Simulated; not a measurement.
# Zn2Ga2S4, BLYP: a self-consistent calculation at fixed positions

Program: an electronic-structure code (development build), plane waves with its own PAW datasets. The cell is a known structure type with other elements put in, at an estimated volume. It was generated, and needn't be a real material.

## Input

Lengths are in Å, energies in eV and positions fractional. Keys for the starting density, mixing and convergence are left out.

```yaml
crystal:
  lattice:
    - [0.0, 5.690606, 0.0]
    - [5.690606, 0.0, 0.0]
    - [2.845303, 2.845303, -5.090788]
  atoms:
    - { symbol: Zn, position: [0.0, 0.0, 0.0] }
    - { symbol: Zn, position: [0.75, 0.25, 0.5] }
    - { symbol: Ga, position: [0.5, 0.5, 0.0] }
    - { symbol: Ga, position: [0.25, 0.75, 0.5] }
    - { symbol: S, position: [0.375, 0.429, 0.75] }
    - { symbol: S, position: [0.571, 0.125, 0.25] }
    - { symbol: S, position: [0.875, 0.821, 0.75] }
    - { symbol: S, position: [0.179, 0.625, 0.25] }
kpoints:
  mp_grid: { grid: [4, 4, 4], shift: [0.0, 0.0, 0.5] }
magnetization:
  spin_polarized: false
scf:
  occupations: { method: fermi_dirac }
  lower_state_search: "off"
hamiltonian:
  pseudopotentials: { kind: paw }
  xc: blyp
basis:
  ecutwfc: 420
```

## Result

- Free energy: -17871.1432 eV per cell, -2233.8929 eV per atom (its zero depends on the PAW datasets)
- Energy extrapolated to zero smearing: -17871.0667 eV per cell
- Valence electrons: 74
- k-points at the start of the run: 11
- Spin: not polarised

Electrons near each atom are the smooth valence density's integral over a sphere (radii in Å: Zn 1.40, Ga 1.40, S 1.32). The spheres may overlap, only waves up to 11 Å⁻¹ are summed, and the values aren't ionic charges.

| Atom | Electrons |
|---|---|
| Zn 1 | 11.05 |
| Zn 2 | 11.05 |
| Ga 3 | 12.60 |
| Ga 4 | 12.60 |
| S 5 | 5.51 |
| S 6 | 5.51 |
| S 7 | 5.51 |
| S 8 | 5.51 |

Long-wave Fourier components of the smooth valence density, as its integral over the cell times exp(-iG·r), in electrons:

| h k l | d, Å | Re | Im |
|---|---|---|---|
| 0 1 0 | 4.967 | -2.83 | 2.83 |
| 0 1 1 | 4.967 | -2.83 | -2.83 |
| 1 0 0 | 4.967 | -2.83 | -2.83 |
| 1 0 1 | 4.967 | -2.83 | 2.83 |
| 1 1 0 | 3.157 | 35.9 | 10.9 |
| 1 1 2 | 3.157 | 35.9 | -10.9 |
| 1 -1 1 | 3.157 | 35.9 | 10.9 |
| 1 -1 -1 | 3.157 | 35.9 | -10.9 |
| 0 1 2 | 2.915 | 0.66 | -0.66 |
| 0 1 -1 | 2.915 | 0.66 | 0.66 |
| 1 0 2 | 2.915 | 0.66 | 0.66 |
| 1 0 -1 | 2.915 | 0.66 | -0.66 |
| 0 2 1 | 2.845 | 25.4 | 0.00 |
| 2 0 1 | 2.845 | 25.4 | 0.00 |

This state isn't known to be the ground state.
